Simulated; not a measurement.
# Se4Au2Cl2, r2SCAN: a self-consistent calculation at fixed positions

Program: an electronic-structure code (development build), plane waves with its own PAW datasets. The cell is a known structure type with other elements put in, then strained and with its atoms displaced. It was generated, and needn't be a real material.

## Input

Lengths are in Å, energies in eV and positions fractional. Keys for the starting density, mixing and convergence are left out.

```yaml
crystal:
  lattice:
    - [3.934375, -0.052322, 0.094582]
    - [2.044415, -5.755514, 0.050892]
    - [-0.206409, 0.005324, -8.425373]
  atoms:
    - { symbol: Se, position: [0.634908, 0.734657, 0.949349] }
    - { symbol: Se, position: [0.342558, 0.246233, 0.472851] }
    - { symbol: Se, position: [0.415071, 0.234684, 0.058471] }
    - { symbol: Se, position: [0.626995, 0.774156, 0.551489] }
    - { symbol: Au, position: [0.067948, 0.80555, 0.753705] }
    - { symbol: Au, position: [0.890936, 0.170864, 0.227867] }
    - { symbol: Cl, position: [0.886332, 0.293559, 0.754997] }
    - { symbol: Cl, position: [0.184054, 0.672845, 0.273932] }
kpoints:
  mp_grid: { grid: [5, 3, 2], shift: [0.0, 0.5, 0.5] }
magnetization:
  spin_polarized: false
scf:
  occupations: { method: methfessel_paxton, width: 0.1015 }
  lower_state_search: "off"
hamiltonian:
  pseudopotentials: { kind: paw }
  xc: r2scan
basis:
  ecutwfc: 500
```

## Result

- Free energy: -50405.8055 eV per cell, -6300.7257 eV per atom (its zero depends on the PAW datasets)
- Energy extrapolated to zero smearing: -50405.8058 eV per cell
- Valence electrons: 116
- k-points at the start of the run: 15
- Spin: not polarised

Electrons near each atom are the smooth valence density's integral over a sphere (radii in Å: Se 1.40, Au 1.40, Cl 1.28). The spheres may overlap, only waves up to 11 Å⁻¹ are summed, and the values aren't ionic charges.

| Atom | Electrons |
|---|---|
| Se 1 | 14.73 |
| Se 2 | 14.60 |
| Se 3 | 14.98 |
| Se 4 | 14.78 |
| Au 5 | 17.82 |
| Au 6 | 17.85 |
| Cl 7 | 6.12 |
| Cl 8 | 6.13 |

Long-wave Fourier components of the smooth valence density, as its integral over the cell times exp(-iG·r), in electrons:

| h k l | d, Å | Re | Im |
|---|---|---|---|
| 0 0 1 | 8.418 | 1.35 | 1.76 |
| 0 1 0 | 5.728 | 11.6 | 0.40 |
| 0 1 -1 | 4.736 | 32.6 | -0.29 |
| 0 1 1 | 4.735 | -34.1 | -2.79 |
| 0 0 2 | 4.209 | 3.64 | -5.95 |
| 1 1 0 | 3.748 | -8.67 | 4.37 |
| 1 0 0 | 3.687 | -5.47 | 3.37 |
| 1 1 -1 | 3.485 | 4.25 | 4.98 |
| 1 0 -1 | 3.435 | 0.89 | 3.07 |
| 0 1 -2 | 3.392 | 2.59 | 2.68 |
| 0 1 2 | 3.391 | -14.0 | -6.31 |
| 1 1 1 | 3.366 | 8.13 | -4.88 |
| 1 0 1 | 3.322 | -3.03 | 8.89 |
| 1 1 -2 | 2.866 | -49.1 | -3.16 |

This state isn't known to be the ground state.
